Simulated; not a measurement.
# MgTl, PBE: a self-consistent calculation at fixed positions

Program: an electronic-structure code (development build), plane waves with its own PAW datasets. The cell matches entry 1523145 of the Crystallography Open Database, at 1.036 times its volume per atom.

## Input

Lengths are in Å, energies in eV and positions fractional. Keys for the starting density, mixing and convergence are left out.

```yaml
crystal:
  lattice:
    - [3.678064, 0.0, 0.0]
    - [0.0, 3.678064, 0.0]
    - [0.0, 0.0, 3.678064]
  atoms:
    - { symbol: Mg, position: [0.0, 0.0, 0.0] }
    - { symbol: Tl, position: [0.5, 0.5, 0.5] }
kpoints:
  mp_grid: { grid: [5, 5, 5], shift: [0.0, 0.0, 0.0] }
magnetization:
  spin_polarized: false
scf:
  occupations: { method: fermi_dirac }
  lower_state_search: "off"
hamiltonian:
  pseudopotentials: { kind: paw }
  xc: pbe
basis:
  ecutwfc: 420
```

## Result

- Free energy: -13368.0285 eV per cell, -6684.0143 eV per atom (its zero depends on the PAW datasets)
- Energy extrapolated to zero smearing: -13368.0212 eV per cell
- Valence electrons: 23
- k-points at the start of the run: 10
- Spin: not polarised

Electrons near each atom are the smooth valence density's integral over a sphere (radii in Å: Mg 1.40, Tl 1.40). The spheres may overlap, only waves up to 11 Å⁻¹ are summed, and the values aren't ionic charges.

| Atom | Electrons |
|---|---|
| Mg 1 | 8.79 |
| Tl 2 | 11.32 |

Long-wave Fourier components of the smooth valence density, as its integral over the cell times exp(-iG·r), in electrons:

| h k l | d, Å | Re | Im |
|---|---|---|---|
| 0 0 1 | 3.678 | -0.71 | 0.00 |
| 0 1 0 | 3.678 | -0.71 | 0.00 |
| 1 0 0 | 3.678 | -0.71 | 0.00 |
| 0 1 1 | 2.601 | 12.4 | 0.00 |
| 0 1 -1 | 2.601 | 12.4 | 0.00 |
| 1 0 1 | 2.601 | 12.4 | 0.00 |
| 1 0 -1 | 2.601 | 12.4 | 0.00 |
| 1 1 0 | 2.601 | 12.4 | 0.00 |
| 1 -1 0 | 2.601 | 12.4 | 0.00 |
| 1 1 1 | 2.123 | 1.76 | 0.00 |
| 1 1 -1 | 2.123 | 1.76 | 0.00 |
| 1 -1 1 | 2.123 | 1.76 | 0.00 |
| 1 -1 -1 | 2.123 | 1.76 | 0.00 |
| 0 0 2 | 1.839 | 8.65 | 0.00 |

This state isn't known to be the ground state.
